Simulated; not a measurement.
# Ta6Al2C4, r2SCAN: a self-consistent calculation at fixed positions

Program: an electronic-structure code (development build), plane waves with its own PAW datasets. The cell is strained, with displaced atoms. It was generated, and needn't be a real material.

## Input

Lengths are in Å, energies in eV and positions fractional. Keys for the starting density, mixing and convergence are left out.

```yaml
crystal:
  lattice:
    - [3.085037, -0.000612, 0.003338]
    - [-1.543049, 2.693037, 0.00264]
    - [0.020669, 0.030809, 19.212302]
  atoms:
    - { symbol: Ta, position: [0.68908, 0.371666, 0.636612] }
    - { symbol: Ta, position: [0.339421, 0.69366, 0.129314] }
    - { symbol: Ta, position: [0.685294, 0.344144, 0.867673] }
    - { symbol: Ta, position: [0.34848, 0.68323, 0.365297] }
    - { symbol: Ta, position: [0.033507, 0.983124, 0.5025] }
    - { symbol: Ta, position: [0.962856, 0.990356, 0.993179] }
    - { symbol: Al, position: [0.962594, 0.036901, 0.754863] }
    - { symbol: Al, position: [0.044766, 0.062771, 0.251022] }
    - { symbol: C, position: [0.328099, 0.629249, 0.566786] }
    - { symbol: C, position: [0.686833, 0.334871, 0.06554] }
    - { symbol: C, position: [0.325816, 0.696873, 0.933542] }
    - { symbol: C, position: [0.683697, 0.296933, 0.433045] }
kpoints:
  mp_grid: { grid: [7, 7, 1], shift: [0.0, 0.0, 0.0] }
magnetization:
  spin_polarized: false
scf:
  occupations: { method: fermi_dirac }
  lower_state_search: "off"
hamiltonian:
  pseudopotentials: { kind: paw }
  xc: r2scan
basis:
  ecutwfc: 500
```

## Result

- Free energy: -61760.2590 eV per cell, -5146.6882 eV per atom (its zero depends on the PAW datasets)
- Energy extrapolated to zero smearing: -61760.2110 eV per cell
- Valence electrons: 100
- k-points at the start of the run: 25
- Spin: not polarised

Electrons near each atom are the smooth valence density's integral over a sphere (radii in Å: Ta 1.40, Al 1.40, C 1.06). The spheres may overlap, only waves up to 11 Å⁻¹ are summed, and the values aren't ionic charges.

| Atom | Electrons |
|---|---|
| Ta 1 | 11.38 |
| Ta 2 | 11.45 |
| Ta 3 | 11.54 |
| Ta 4 | 11.42 |
| Ta 5 | 11.68 |
| Ta 6 | 11.82 |
| Al 7 | 2.21 |
| Al 8 | 2.15 |
| C 9 | 4.17 |
| C 10 | 4.14 |
| C 11 | 4.29 |
| C 12 | 4.12 |

Long-wave Fourier components of the smooth valence density, as the integral over the cell of the density times exp(-iG·r), in electrons:

| h k l | d, Å | Re | Im |
|---|---|---|---|
| 0 0 1 | 19.212 | 0.65 | 1.03 |
| 0 0 2 | 9.606 | 24.1 | 0.89 |
| 0 0 3 | 6.404 | 1.07 | 1.13 |
| 0 0 4 | 4.803 | -16.9 | 0.51 |
| 0 0 5 | 3.842 | -2.10 | 1.73 |
| 0 0 6 | 3.202 | 13.0 | 1.19 |
| 0 0 7 | 2.745 | -1.26 | 3.49 |
| 0 1 0 | 2.693 | -3.31 | 2.19 |
| 1 -1 0 | 2.677 | -5.22 | -0.70 |
| 1 0 0 | 2.676 | -2.62 | 1.32 |
| 0 1 1 | 2.668 | 12.1 | -1.92 |
| 0 1 -1 | 2.666 | -10.2 | 2.06 |
| 1 0 1 | 2.652 | -11.6 | 3.96 |
| 1 -1 1 | 2.652 | 10.1 | 3.24 |

This state isn't known to be the ground state.
